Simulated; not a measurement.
# Nd4Sb4Au4, r2SCAN: a self-consistent calculation at fixed positions

Program: an electronic-structure code (development build), plane waves with its own PAW datasets. The cell is disordered. It was generated, and needn't be a real material.

## Input

Lengths are in Å, energies in eV and positions fractional. Keys for the starting density, mixing and convergence are left out.

```yaml
crystal:
  lattice:
    - [7.359332, -0.94383, -1.262455]
    - [0.099315, 6.39719, -0.201672]
    - [0.454023, 1.227891, 6.647201]
  atoms:
    - { symbol: Nd, position: [0.284245, 0.808, 0.957872] }
    - { symbol: Nd, position: [0.937476, 0.0049, 0.155116] }
    - { symbol: Sb, position: [0.606818, 0.059042, 0.749409] }
    - { symbol: Sb, position: [0.918548, 0.326965, 0.760452] }
    - { symbol: Sb, position: [0.274705, 0.33022, 0.911148] }
    - { symbol: Sb, position: [0.537576, 0.639221, 0.697446] }
    - { symbol: Au, position: [0.254677, 0.134863, 0.576603] }
    - { symbol: Au, position: [0.899198, 0.76128, 0.669531] }
    - { symbol: Au, position: [0.597156, 0.62828, 0.309624] }
    - { symbol: Au, position: [0.832202, 0.467529, 0.111448] }
    - { symbol: Nd, position: [0.169394, 0.595651, 0.433448] }
    - { symbol: Nd, position: [0.531879, 0.140921, 0.275587] }
kpoints:
  mp_grid: { grid: [3, 3, 3], shift: [0.0, 0.0, 0.0] }
magnetization:
  spin_polarized: false
scf:
  occupations: { method: fermi_dirac }
  lower_state_search: standard
hamiltonian:
  pseudopotentials: { kind: paw }
  xc: r2scan
basis:
  ecutwfc: 500
```

## Result

- Free energy: -108024.3573 eV per cell, -9002.0298 eV per atom (its zero depends on the PAW datasets)
- Energy extrapolated to zero smearing: -108023.6435 eV per cell
- Valence electrons: 192
- k-points at the start of the run: 14
- Spin: not polarised

Electrons near each atom are the smooth valence density's integral over a sphere (radii in Å: Nd 1.40, Sb 1.40, Au 1.40). The spheres may overlap, only waves up to 11 Å⁻¹ are summed, and the values aren't ionic charges.

| Atom | Electrons |
|---|---|
| Nd 1 | 11.60 |
| Nd 2 | 11.51 |
| Sb 3 | 13.26 |
| Sb 4 | 13.21 |
| Sb 5 | 13.30 |
| Sb 6 | 13.24 |
| Au 7 | 17.92 |
| Au 8 | 17.86 |
| Au 9 | 17.88 |
| Au 10 | 17.88 |
| Nd 11 | 11.52 |
| Nd 12 | 11.52 |

Long-wave Fourier components of the smooth valence density, as its integral over the cell times exp(-iG·r), in electrons:

| h k l | d, Å | Re | Im |
|---|---|---|---|
| 1 0 0 | 7.441 | -3.58 | 7.56 |
| 0 0 1 | 6.658 | -3.62 | 19.0 |
| 0 1 0 | 6.303 | -11.2 | 3.26 |
| 1 0 -1 | 5.251 | -2.87 | -0.01 |
| 1 -1 0 | 5.033 | 8.44 | -9.53 |
| 0 1 1 | 4.936 | -0.80 | -0.51 |
| 1 0 1 | 4.716 | 18.6 | 12.7 |
| 1 1 0 | 4.613 | -18.3 | -15.3 |
| 1 -1 -1 | 4.428 | -8.70 | 3.29 |
| 0 1 -1 | 4.287 | -8.69 | -21.4 |
| 1 1 1 | 3.857 | 5.21 | -23.7 |
| 1 1 -1 | 3.730 | 17.9 | 10.0 |
| 2 0 0 | 3.721 | -3.19 | 9.21 |
| 1 -1 1 | 3.699 | -23.6 | 5.28 |

This state isn't known to be the ground state.
